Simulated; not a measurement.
# SbNCa3H, PBE: a self-consistent calculation at fixed positions

Program: an electronic-structure code (development build), plane waves with its own PAW datasets. The cell is a crystal's, with a point defect. It was generated, and needn't be a real material.

## Input

Lengths are in Å, energies in eV and positions fractional. Keys for the starting density, mixing and convergence are left out.

```yaml
crystal:
  lattice:
    - [4.90436, 0.023864, -0.029301]
    - [0.023864, 4.994032, -0.061924]
    - [-0.029301, -0.061924, 5.021104]
  atoms:
    - { symbol: Sb, position: [0.503695, 0.506794, 0.505484] }
    - { symbol: "N", position: [0.99681, 0.031551, 0.022148] }
    - { symbol: Ca, position: [0.997533, 0.481337, 0.505925] }
    - { symbol: Ca, position: [0.491103, 0.980065, 0.505365] }
    - { symbol: Ca, position: [0.507145, 0.51173, 0.004785] }
    - { symbol: H, position: [0.073702, 0.95088, 0.70823] }
kpoints:
  mp_grid: { grid: [4, 4, 4], shift: [0.5, 0.5, 0.0] }
magnetization:
  spin_polarized: false
scf:
  occupations: { method: fermi_dirac }
  lower_state_search: "off"
hamiltonian:
  pseudopotentials: { kind: paw }
  xc: pbe
basis:
  ecutwfc: 420
```

## Result

- Free energy: -12327.6781 eV per cell, -2054.6130 eV per atom (its zero depends on the PAW datasets)
- Energy extrapolated to zero smearing: -12327.6455 eV per cell
- Valence electrons: 51
- k-points at the start of the run: 32
- Spin: not polarised

Electrons near each atom are the smooth valence density's integral over a sphere (radii in Å: Sb 1.40, N 1.02, Ca 1.40, H 0.66). The spheres may overlap, only waves up to 11 Å⁻¹ are summed, and the values aren't ionic charges.

| Atom | Electrons |
|---|---|
| Sb 1 | 14.12 |
| N 2 | 4.29 |
| Ca 3 | 8.88 |
| Ca 4 | 8.87 |
| Ca 5 | 8.79 |
| H 6 | 0.56 |

Long-wave Fourier components of the smooth valence density, as its integral over the cell times exp(-iG·r), in electrons:

| h k l | d, Å | Re | Im |
|---|---|---|---|
| 0 0 1 | 5.020 | -15.9 | 0.93 |
| 0 1 0 | 4.993 | -14.7 | 0.56 |
| 1 0 0 | 4.904 | -14.6 | 0.01 |
| 0 1 -1 | 3.584 | 7.91 | -0.85 |
| 1 0 -1 | 3.528 | 7.25 | 0.56 |
| 1 1 0 | 3.515 | 8.60 | -4.20 |
| 0 1 1 | 3.497 | 7.14 | -0.94 |
| 1 0 1 | 3.488 | 7.84 | 0.44 |
| 1 -1 0 | 3.482 | 8.25 | 1.73 |
| 1 1 -1 | 2.915 | 10.5 | 1.21 |
| 1 -1 1 | 2.873 | 11.0 | -0.37 |
| 1 -1 -1 | 2.849 | 10.1 | 0.17 |
| 1 1 1 | 2.845 | 10.4 | 1.02 |
| 0 0 2 | 2.510 | 24.1 | -2.61 |

This state isn't known to be the ground state.
